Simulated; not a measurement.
# V5Se8Zn, PBE: a self-consistent calculation at fixed positions

Program: an electronic-structure code (development build), plane waves with its own PAW datasets. The cell is a known structure type with other elements put in, then strained and with its atoms displaced. It was generated, and needn't be a real material.

## Input

Lengths are in Å, energies in eV and positions fractional. Keys for the starting density, mixing and convergence are left out.

```yaml
crystal:
  lattice:
    - [0.035025, 3.470845, 0.018487]
    - [9.081425, -1.642674, -0.002435]
    - [2.133731, -0.024264, -8.775516]
  atoms:
    - { symbol: V, position: [0.491888, 0.997268, 0.506733] }
    - { symbol: Se, position: [0.251776, 0.506167, 0.677171] }
    - { symbol: Se, position: [0.739042, 0.491828, 0.331474] }
    - { symbol: Se, position: [0.595581, 0.175581, 0.68418] }
    - { symbol: Se, position: [0.43548, 0.831012, 0.304621] }
    - { symbol: V, position: [0.157598, 0.295129, 0.51727] }
    - { symbol: V, position: [0.87662, 0.701977, 0.499031] }
    - { symbol: Zn, position: [0.987468, 0.000205, 0.020546] }
    - { symbol: Se, position: [0.664399, 0.329339, 0.999431] }
    - { symbol: Se, position: [0.328432, 0.677032, 0.995994] }
    - { symbol: V, position: [0.755539, 0.581908, 0.846865] }
    - { symbol: V, position: [0.178352, 0.416745, 0.13155] }
    - { symbol: Se, position: [0.910934, 0.853259, 0.680578] }
    - { symbol: Se, position: [0.08285, 0.148278, 0.31527] }
kpoints:
  mp_grid: { grid: [5, 2, 2], shift: [0.5, 0.5, 0.0] }
magnetization:
  spin_polarized: false
scf:
  occupations: { method: fermi_dirac }
  lower_state_search: "off"
hamiltonian:
  pseudopotentials: { kind: paw }
  xc: pbe
basis:
  ecutwfc: 420
```

## Result

- Free energy: -61641.3445 eV per cell, -4402.9532 eV per atom (its zero depends on the PAW datasets)
- Energy extrapolated to zero smearing: -61641.1321 eV per cell
- Valence electrons: 205
- k-points at the start of the run: 10
- Spin: not polarised

Electrons near each atom are the smooth valence density's integral over a sphere (radii in Å: V 1.40, Se 1.40, Zn 1.40). The spheres may overlap, only waves up to 11 Å⁻¹ are summed, and the values aren't ionic charges.

| Atom | Electrons |
|---|---|
| V 1 | 12.22 |
| Se 2 | 15.13 |
| Se 3 | 15.02 |
| Se 4 | 15.13 |
| Se 5 | 14.97 |
| V 6 | 12.22 |
| V 7 | 12.14 |
| Zn 8 | 10.80 |
| Se 9 | 15.26 |
| Se 10 | 15.13 |
| V 11 | 12.43 |
| V 12 | 12.40 |
| Se 13 | 15.21 |
| Se 14 | 15.08 |

Long-wave Fourier components of the smooth valence density, as its integral over the cell times exp(-iG·r), in electrons:

| h k l | d, Å | Re | Im |
|---|---|---|---|
| 0 1 0 | 8.841 | -16.4 | -0.24 |
| 0 0 1 | 8.777 | -17.4 | 1.59 |
| 0 1 1 | 7.125 | -25.6 | -3.20 |
| 0 1 -1 | 5.604 | -11.9 | 3.46 |
| 0 2 0 | 4.421 | 2.50 | 1.70 |
| 0 0 2 | 4.388 | 10.8 | -6.29 |
| 0 2 1 | 4.385 | 17.1 | 0.08 |
| 0 1 2 | 4.361 | -10.7 | -5.33 |
| 0 2 -1 | 3.620 | -7.39 | 2.69 |
| 0 1 -2 | 3.607 | 11.8 | 2.72 |
| 0 2 2 | 3.562 | 6.51 | 1.41 |
| 1 0 0 | 3.420 | 2.71 | 2.02 |
| 1 -1 0 | 3.391 | 3.93 | 1.69 |
| 1 0 1 | 3.225 | -14.8 | -2.46 |

This state isn't known to be the ground state.
